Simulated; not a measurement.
# Ce3In3Au3, a composed functional: a self-consistent calculation at fixed positions

Program: an electronic-structure code (development build), plane waves with its own PAW datasets. The cell is a crystal's, with a point defect. It was generated, and needn't be a real material.

## Input

Lengths are in Å, energies in eV and positions fractional. Keys for the starting density, mixing and convergence are left out.

```yaml
crystal:
  lattice:
    - [3.869988, 6.719993, 0.010535]
    - [-3.881888, 6.726863, 0.024217]
    - [-0.007564, 0.011093, 4.285111]
  atoms:
    - { symbol: Ce, position: [0.566542, 0.42673, 0.487693] }
    - { symbol: Ce, position: [0.39946, 0.012576, 0.432858] }
    - { symbol: Ce, position: [0.012076, 0.534053, 0.439601] }
    - { symbol: In, position: [0.983442, 0.0132, 0.561741] }
    - { symbol: Au, position: [0.269908, 0.383788, 0.952161] }
    - { symbol: Au, position: [0.675886, 0.641414, 0.971822] }
    - { symbol: Au, position: [0.207535, 0.797128, 0.956489] }
    - { symbol: In, position: [0.729644, 0.001143, 0.0606] }
    - { symbol: In, position: [0.965004, 0.257162, 0.957591] }
kpoints:
  mp_grid: { grid: [3, 3, 4], shift: [0.0, 0.0, 0.0] }
magnetization:
  spin_polarized: false
scf:
  occupations: { method: methfessel_paxton, width: 0.2226 }
  lower_state_search: "off"
hamiltonian:
  pseudopotentials: { kind: paw }
  xc: { exchange: { rpbe: 0.39, b88: 0.61 }, correlation: lyp }
basis:
  ecutwfc: 420
```

## Result

- Free energy: -76093.2160 eV per cell, -8454.8018 eV per atom (its zero depends on the PAW datasets)
- Energy extrapolated to zero smearing: -76093.2546 eV per cell
- Valence electrons: 132
- k-points at the start of the run: 19
- Spin: not polarised

Electrons near each atom are the smooth valence density's integral over a sphere (radii in Å: Ce 1.40, In 1.40, Au 1.40). The spheres may overlap, only waves up to 11 Å⁻¹ are summed, and the values aren't ionic charges.

| Atom | Electrons |
|---|---|
| Ce 1 | 9.31 |
| Ce 2 | 9.31 |
| Ce 3 | 9.45 |
| In 4 | 11.87 |
| Au 5 | 18.02 |
| Au 6 | 17.95 |
| Au 7 | 17.94 |
| In 8 | 11.57 |
| In 9 | 11.76 |

Long-wave Fourier components of the smooth valence density, as the integral over the cell of the density times exp(-iG·r), in electrons:

| h k l | d, Å | Re | Im |
|---|---|---|---|
| 1 1 0 | 6.723 | 4.59 | -3.61 |
| 0 1 0 | 6.721 | -4.70 | 2.80 |
| 1 0 0 | 6.711 | 8.82 | -5.70 |
| 0 0 1 | 4.285 | 32.1 | 7.43 |
| 1 2 0 | 3.883 | 25.2 | 11.9 |
| 2 1 0 | 3.877 | 24.0 | -5.50 |
| 1 -1 0 | 3.876 | 10.6 | 8.26 |
| 0 1 1 | 3.622 | -9.29 | 4.95 |
| 1 1 1 | 3.622 | 0.40 | 7.08 |
| 1 0 -1 | 3.612 | -7.07 | -8.79 |
| 1 0 1 | 3.611 | 5.61 | 2.36 |
| 1 1 -1 | 3.605 | -7.22 | -9.63 |
| 0 1 -1 | 3.604 | -9.13 | 11.7 |
| 2 2 0 | 3.362 | 4.60 | -5.39 |

This state isn't known to be the ground state. Spin polarisation was switched off, and a magnetic state may lie much lower.
